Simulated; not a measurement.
# Tl6Tb2, PBE: a self-consistent calculation at fixed positions

Program: an electronic-structure code (development build), plane waves with its own PAW datasets. The cell matches entry 1540875 of the Crystallography Open Database, at 1.001 times its volume per atom.

## Input

Lengths are in Å, energies in eV and positions fractional. Keys for the starting density, mixing and convergence are left out.

```yaml
crystal:
  lattice:
    - [4.68399131, 4.68399131, 0.0]
    - [4.68399131, -4.68399131, 0.0]
    - [0.0, 0.0, 4.68399131]
  atoms:
    - { symbol: Tl, position: [0.25, 0.75, 0.5], spin: 0.0 }
    - { symbol: Tl, position: [0.75, 0.25, 0.5], spin: 0.0 }
    - { symbol: Tl, position: [0.25, 0.25, 0.5], spin: 0.0 }
    - { symbol: Tl, position: [0.75, 0.75, 0.5], spin: 0.0 }
    - { symbol: Tl, position: [0.0, 0.5, 0.0], spin: 0.0 }
    - { symbol: Tl, position: [0.5, 0.0, 0.0], spin: 0.0 }
    - { symbol: Tb, position: [0.0, 0.0, 0.0], spin: 6.0 }
    - { symbol: Tb, position: [0.5, 0.5, 0.0], spin: -6.0 }
kpoints:
  mp_grid: { grid: [3, 3, 4], shift: [0.0, 0.0, 0.0] }
magnetization:
  spin_polarized: true
scf:
  occupations: { method: methfessel_paxton, width: 0.249 }
hamiltonian:
  pseudopotentials: { kind: paw }
  xc: pbe
basis:
  ecutwfc: 420
```

## Result

- Free energy: -88554.1338 eV per cell, -11069.2667 eV per atom (its zero depends on the PAW datasets)
- Energy extrapolated to zero smearing: -88554.1244 eV per cell
- Valence electrons: 116
- k-points at the start of the run: 19 (the crystal's symmetry wasn't imposed)
- Spin: collinear
- Total spin moment of the cell: about 0.0 μB

Electrons near each atom are the smooth valence density's integral over a sphere (radii in Å: Tl 1.40, Tb 1.40). The spheres may overlap, only waves up to 11 Å⁻¹ are summed, and the values aren't ionic charges. The spin moments are the program's own, from other spheres that don't overlap.

| Atom | Electrons | Spin moment, μB |
|---|---|---|
| Tl 1 | 11.36 | 0.00 |
| Tl 2 | 11.36 | 0.00 |
| Tl 3 | 11.36 | 0.00 |
| Tl 4 | 11.36 | 0.00 |
| Tl 5 | 11.36 | 0.00 |
| Tl 6 | 11.36 | 0.00 |
| Tb 7 | 16.75 | 5.80 |
| Tb 8 | 16.75 | -5.80 |

Long-wave Fourier components of the smooth valence density, as its integral over the cell times exp(-iG·r), in electrons:

| h k l | d, Å | Re | Im |
|---|---|---|---|
| 0 0 1 | 4.684 | 10.3 | 0.00 |
| 1 1 0 | 4.684 | 10.3 | 0.00 |
| 1 -1 0 | 4.684 | 10.3 | 0.00 |
| 0 2 0 | 3.312 | 9.35 | 0.00 |
| 1 1 1 | 3.312 | 9.36 | 0.00 |
| 1 1 -1 | 3.312 | 9.36 | 0.00 |
| 1 -1 1 | 3.312 | 9.36 | 0.00 |
| 1 -1 -1 | 3.312 | 9.36 | 0.00 |
| 2 0 0 | 3.312 | 9.35 | 0.00 |
| 0 2 1 | 2.704 | 57.7 | 0.00 |
| 0 2 -1 | 2.704 | 57.7 | 0.00 |
| 2 0 1 | 2.704 | 57.7 | 0.00 |
| 2 0 -1 | 2.704 | 57.7 | 0.00 |
| 0 0 2 | 2.342 | 48.2 | 0.00 |

This state isn't known to be the ground state. An open f shell has many self-consistent states, and a run often ends in a higher one.
